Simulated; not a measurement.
# Tb2Ge4, r2SCAN +U: a self-consistent calculation at fixed positions

Program: an electronic-structure code (development build), plane waves with its own PAW datasets. The cell is a known structure type with other elements put in, at an estimated volume. It was generated, and needn't be a real material.

## Input

Lengths are in Å, energies in eV and positions fractional. Keys for the starting density, mixing and convergence are left out.

```yaml
crystal:
  lattice:
    - [4.07869858, 0.0, 0.0]
    - [2.03934929, -8.02014736, 0.0]
    - [0.0, 0.0, -3.93930622]
  atoms:
    - { symbol: Tb, position: [0.10358, 0.79284, 0.75], spin: 6.0 }
    - { symbol: Tb, position: [0.89642, 0.20716, 0.25], spin: -6.0 }
    - { symbol: Ge, position: [0.7473, 0.5054, 0.75] }
    - { symbol: Ge, position: [0.2527, 0.4946, 0.25] }
    - { symbol: Ge, position: [0.44727, 0.10546, 0.75] }
    - { symbol: Ge, position: [0.55273, 0.89454, 0.25] }
kpoints:
  mp_grid: { grid: [5, 3, 5], shift: [0.5, 0.5, 0.0] }
magnetization:
  spin_polarized: true
scf:
  occupations: { method: fermi_dirac }
hamiltonian:
  pseudopotentials: { kind: paw }
  xc: r2scan
  hubbard:
    projectors: all-electron-ortho-atomic
    sites: [{ species: Tb, l: f, u_eff: 4.84 }]
basis:
  ecutwfc: 500
```

## Result

- Free energy: -37128.8905 eV per cell, -6188.1484 eV per atom (its zero depends on the PAW datasets)
- Energy extrapolated to zero smearing: -37128.8484 eV per cell
- Valence electrons: 94
- k-points at the start of the run: 38 (the crystal's symmetry wasn't imposed)
- Spin: collinear
- Total spin moment of the cell: about 0.0 μB

Electrons near each atom are the smooth valence density's integral over a sphere (radii in Å: Tb 1.40, Ge 1.40). The spheres may overlap, only waves up to 11 Å⁻¹ are summed, and the values aren't ionic charges. The spin moments are the program's own, from other spheres that don't overlap.

| Atom | Electrons | Spin moment, μB |
|---|---|---|
| Tb 1 | 16.72 | 6.12 |
| Tb 2 | 16.72 | -6.12 |
| Ge 3 | 12.80 | 0.00 |
| Ge 4 | 12.80 | 0.00 |
| Ge 5 | 13.10 | 0.01 |
| Ge 6 | 13.10 | -0.01 |

Long-wave Fourier components of the smooth valence density, as the integral over the cell of the density times exp(-iG·r), in electrons:

| h k l | d, Å | Re | Im |
|---|---|---|---|
| 0 1 0 | 8.020 | 3.70 | 0.00 |
| 0 2 0 | 4.010 | 3.71 | 0.00 |
| 1 0 0 | 3.953 | 0.54 | 0.00 |
| 1 1 0 | 3.953 | 0.54 | 0.00 |
| 0 1 1 | 3.536 | -12.4 | 0.00 |
| 0 1 -1 | 3.536 | 12.4 | 0.00 |
| 1 2 0 | 3.243 | -19.0 | 0.00 |
| 1 -1 0 | 3.243 | -19.0 | 0.00 |
| 0 2 1 | 2.810 | 8.28 | 0.00 |
| 0 2 -1 | 2.810 | -8.28 | 0.00 |
| 1 0 1 | 2.790 | 0.54 | 0.00 |
| 1 0 -1 | 2.790 | -0.54 | 0.00 |
| 1 1 1 | 2.790 | -0.54 | 0.00 |
| 1 1 -1 | 2.790 | 0.54 | 0.00 |

This state isn't known to be the ground state. An open f shell has many self-consistent states, and a run often ends in a higher one.
